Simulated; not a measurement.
# Na2O4Rh2, PBE: a self-consistent calculation at fixed positions

Program: an electronic-structure code (development build), plane waves with its own PAW datasets. The cell matches entry 1540092 of the Crystallography Open Database, at 0.985 times its volume per atom.

## Input

Lengths are in Å, energies in eV and positions fractional. Keys for the starting density, mixing and convergence are left out.

```yaml
crystal:
  lattice:
    - [1.5408867, -0.88962562, 10.30043279]
    - [-1.5408867, 0.88963557, 5.1502164]
    - [1.5408867, 2.66889676, 0.0]
  atoms:
    - { symbol: Na, position: [0.0, 0.0, 0.0] }
    - { symbol: Na, position: [0.5, 0.0, 0.5] }
    - { symbol: O, position: [0.234, 0.234, 0.0] }
    - { symbol: O, position: [0.734, 0.234, 0.5] }
    - { symbol: O, position: [0.266, 0.766, 0.5] }
    - { symbol: O, position: [0.766, 0.766, 0.0] }
    - { symbol: Rh, position: [0.0, 0.5, 0.5] }
    - { symbol: Rh, position: [0.5, 0.5, 0.0] }
kpoints:
  mp_grid: { grid: [4, 7, 6], shift: [0.0, 0.0, 0.5] }
magnetization:
  spin_polarized: false
scf:
  occupations: { method: fermi_dirac }
hamiltonian:
  pseudopotentials: { kind: paw }
  xc: pbe
basis:
  ecutwfc: 420
```

## Result

- Free energy: -18047.3369 eV per cell, -2255.9171 eV per atom (its zero depends on the PAW datasets)
- Energy extrapolated to zero smearing: -18047.3365 eV per cell
- Valence electrons: 76
- k-points at the start of the run: 45
- Spin: not polarised

Electrons near each atom are the smooth valence density's integral over a sphere (radii in Å: Na 1.40, O 0.95, Rh 1.40). The spheres may overlap, only waves up to 11 Å⁻¹ are summed, and the values aren't ionic charges.

| Atom | Electrons |
|---|---|
| Na 1 | 8.54 |
| Na 2 | 8.54 |
| O 3 | 5.69 |
| O 4 | 5.69 |
| O 5 | 5.69 |
| O 6 | 5.69 |
| Rh 7 | 16.67 |
| Rh 8 | 16.67 |

Long-wave Fourier components of the smooth valence density, as its integral over the cell times exp(-iG·r), in electrons:

| h k l | d, Å | Re | Im |
|---|---|---|---|
| 2 1 0 | 5.150 | -19.2 | 0.00 |
| 1 0 -1 | 2.630 | -4.76 | 0.00 |
| 1 0 1 | 2.630 | -4.76 | 0.00 |
| 0 1 0 | 2.630 | -4.76 | 0.00 |
| 4 2 0 | 2.575 | 17.6 | 0.00 |
| 1 1 1 | 2.523 | 15.1 | 0.00 |
| 1 1 -1 | 2.523 | 15.1 | 0.00 |
| 2 0 0 | 2.523 | 15.1 | 0.00 |
| 3 1 -1 | 2.196 | 39.1 | 0.00 |
| 3 1 1 | 2.196 | 39.1 | 0.00 |
| 2 2 0 | 2.196 | 39.1 | 0.00 |
| 3 2 -1 | 2.020 | 2.80 | 0.00 |
| 3 2 1 | 2.020 | 2.80 | 0.00 |
| 4 1 0 | 2.020 | 2.80 | 0.00 |

This state isn't known to be the ground state.
